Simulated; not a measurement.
# CuO6TeSc2, r2SCAN: a self-consistent calculation at fixed positions

Program: an electronic-structure code (development build), plane waves with its own PAW datasets. The cell is a slab in vacuum. It was generated, and needn't be a real material.

## Input

Lengths are in Å, energies in eV and positions fractional. Keys for the starting density, mixing and convergence are left out.

```yaml
crystal:
  lattice:
    - [5.443563, 0.0, 0.0]
    - [2.633146, -4.560911, 0.0]
    - [0.0, 0.0, 20.27023722]
  atoms:
    - { symbol: Cu, position: [0.995249, 0.921437, 0.41933402] }
    - { symbol: O, position: [0.109032, 0.143999, 0.47187895] }
    - { symbol: O, position: [0.099914, 0.651636, 0.47564862] }
    - { symbol: O, position: [0.395942, 0.457982, 0.58066598] }
    - { symbol: O, position: [0.392725, 0.984715, 0.57664556] }
    - { symbol: Te, position: [0.297511, 0.263637, 0.52446619] }
    - { symbol: O, position: [0.587017, 0.146714, 0.47978233] }
    - { symbol: O, position: [0.95456, 0.406051, 0.56764852] }
    - { symbol: Sc, position: [0.919957, 0.937641, 0.57133661] }
    - { symbol: Sc, position: [0.597431, 0.630464, 0.46663194] }
kpoints:
  mp_grid: { grid: [4, 4, 1], shift: [0.0, 0.5, 0.0] }
magnetization:
  spin_polarized: false
scf:
  occupations: { method: fermi_dirac, width: 0.0294 }
  lower_state_search: "off"
hamiltonian:
  pseudopotentials: { kind: paw }
  xc: r2scan
efield:
  axis: 3
  dipole_correction: true
  amplitude: -0.287
basis:
  ecutwfc: 500
```

## Result

- Free energy: -21311.1895 eV per cell, -2131.1189 eV per atom (its zero depends on the PAW datasets)
- Energy extrapolated to zero smearing: -21311.1801 eV per cell
- Valence electrons: 93
- k-points at the start of the run: 8
- Spin: not polarised

Electrons near each atom are the smooth valence density's integral over a sphere (radii in Å: Cu 1.40, O 0.95, Te 1.40, Sc 1.40). The spheres may overlap, only waves up to 11 Å⁻¹ are summed, and the values aren't ionic charges.

| Atom | Electrons |
|---|---|
| Cu 1 | 19.30 |
| O 2 | 5.89 |
| O 3 | 5.85 |
| O 4 | 5.81 |
| O 5 | 5.94 |
| Te 6 | 17.50 |
| O 7 | 6.02 |
| O 8 | 5.77 |
| Sc 9 | 9.07 |
| Sc 10 | 9.07 |

Long-wave Fourier components of the smooth valence density, as its integral over the cell times exp(-iG·r), in electrons:

| h k l | d, Å | Re | Im |
|---|---|---|---|
| 0 0 1 | 20.270 | -85.9 | 1.17 |
| 0 0 2 | 10.135 | 67.0 | -1.81 |
| 0 0 3 | 6.757 | -41.1 | 1.56 |
| 0 0 4 | 5.068 | 14.9 | -0.31 |
| 1 0 0 | 4.714 | 14.1 | -11.6 |
| 1 1 0 | 4.634 | 4.66 | 12.7 |
| 1 0 1 | 4.592 | -8.88 | 4.06 |
| 1 0 -1 | 4.592 | -15.1 | 18.3 |
| 0 1 0 | 4.561 | 14.4 | -3.13 |
| 1 1 1 | 4.518 | -1.79 | -19.7 |
| 1 1 -1 | 4.518 | -3.97 | -3.02 |
| 0 1 1 | 4.450 | -5.78 | -1.61 |
| 0 1 -1 | 4.450 | -19.0 | 9.40 |
| 1 0 2 | 4.274 | 0.66 | 2.11 |

This state isn't known to be the ground state.
